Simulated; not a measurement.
# O2Sb4Ba4Mn4, r2SCAN: a self-consistent calculation at fixed positions

Program: an electronic-structure code (development build), plane waves with its own PAW datasets. The cell is strained, with displaced atoms. It was generated, and needn't be a real material.

## Input

Lengths are in Å, energies in eV and positions fractional. Keys for the starting density, mixing and convergence are left out.

```yaml
crystal:
  lattice:
    - [4.717269, -0.008163, 0.009441]
    - [-2.365704, 4.086326, -0.002302]
    - [0.04017, 0.011883, 19.991261]
  atoms:
    - { symbol: O, position: [0.333579, 0.662486, 0.749236] }
    - { symbol: O, position: [0.68095, 0.330573, 0.25172] }
    - { symbol: Sb, position: [0.311776, 0.647197, 0.385236] }
    - { symbol: Sb, position: [0.68934, 0.340959, 0.889256] }
    - { symbol: Sb, position: [0.317493, 0.653106, 0.114077] }
    - { symbol: Sb, position: [0.681513, 0.347102, 0.61189] }
    - { symbol: Ba, position: [0.988153, 0.01363, 0.249544] }
    - { symbol: Ba, position: [0.001857, 0.994397, 0.75197] }
    - { symbol: Ba, position: [0.987402, 0.993399, 0.001769] }
    - { symbol: Ba, position: [0.998322, 0.02059, 0.503255] }
    - { symbol: Mn, position: [0.349224, 0.699912, 0.649102] }
    - { symbol: Mn, position: [0.674008, 0.341077, 0.154978] }
    - { symbol: Mn, position: [0.308158, 0.648288, 0.844426] }
    - { symbol: Mn, position: [0.680656, 0.345935, 0.348071] }
kpoints:
  mp_grid: { grid: [5, 5, 1], shift: [0.5, 0.0, 0.5] }
magnetization:
  spin_polarized: false
scf:
  occupations: { method: fermi_dirac }
  lower_state_search: "off"
hamiltonian:
  pseudopotentials: { kind: paw }
  xc: r2scan
basis:
  ecutwfc: 500
```

## Result

- Free energy: -66608.6773 eV per cell, -4757.7627 eV per atom (its zero depends on the PAW datasets)
- Energy extrapolated to zero smearing: -66608.3027 eV per cell
- Valence electrons: 172
- k-points at the start of the run: 13
- Spin: not polarised

Electrons near each atom are the smooth valence density's integral over a sphere (radii in Å: O 0.95, Sb 1.40, Ba 1.40, Mn 1.40). The spheres may overlap, only waves up to 11 Å⁻¹ are summed, and the values aren't ionic charges.

| Atom | Electrons |
|---|---|
| O 1 | 5.66 |
| O 2 | 5.68 |
| Sb 3 | 13.15 |
| Sb 4 | 13.15 |
| Sb 5 | 13.15 |
| Sb 6 | 13.17 |
| Ba 7 | 7.41 |
| Ba 8 | 7.39 |
| Ba 9 | 7.35 |
| Ba 10 | 7.35 |
| Mn 11 | 14.27 |
| Mn 12 | 14.36 |
| Mn 13 | 14.41 |
| Mn 14 | 14.38 |

Long-wave Fourier components of the smooth valence density, as its integral over the cell times exp(-iG·r), in electrons:

| h k l | d, Å | Re | Im |
|---|---|---|---|
| 0 0 1 | 19.991 | -0.56 | -0.47 |
| 0 0 2 | 9.996 | -22.9 | -0.54 |
| 0 0 3 | 6.664 | -0.34 | 1.60 |
| 0 0 4 | 4.998 | -49.5 | -1.95 |
| 1 -1 0 | 4.091 | -33.5 | 1.43 |
| 0 1 0 | 4.082 | -33.7 | -0.23 |
| 1 0 0 | 4.078 | -23.0 | 1.62 |
| 1 -1 1 | 4.010 | -16.4 | -0.80 |
| 1 -1 -1 | 4.005 | 16.9 | 0.65 |
| 0 1 1 | 4.001 | -20.6 | 2.04 |
| 1 0 1 | 3.999 | 20.0 | -0.92 |
| 0 1 -1 | 3.999 | 18.8 | -2.90 |
| 0 0 5 | 3.998 | 3.34 | 2.22 |
| 1 0 -1 | 3.993 | -16.5 | 0.56 |

This state isn't known to be the ground state.
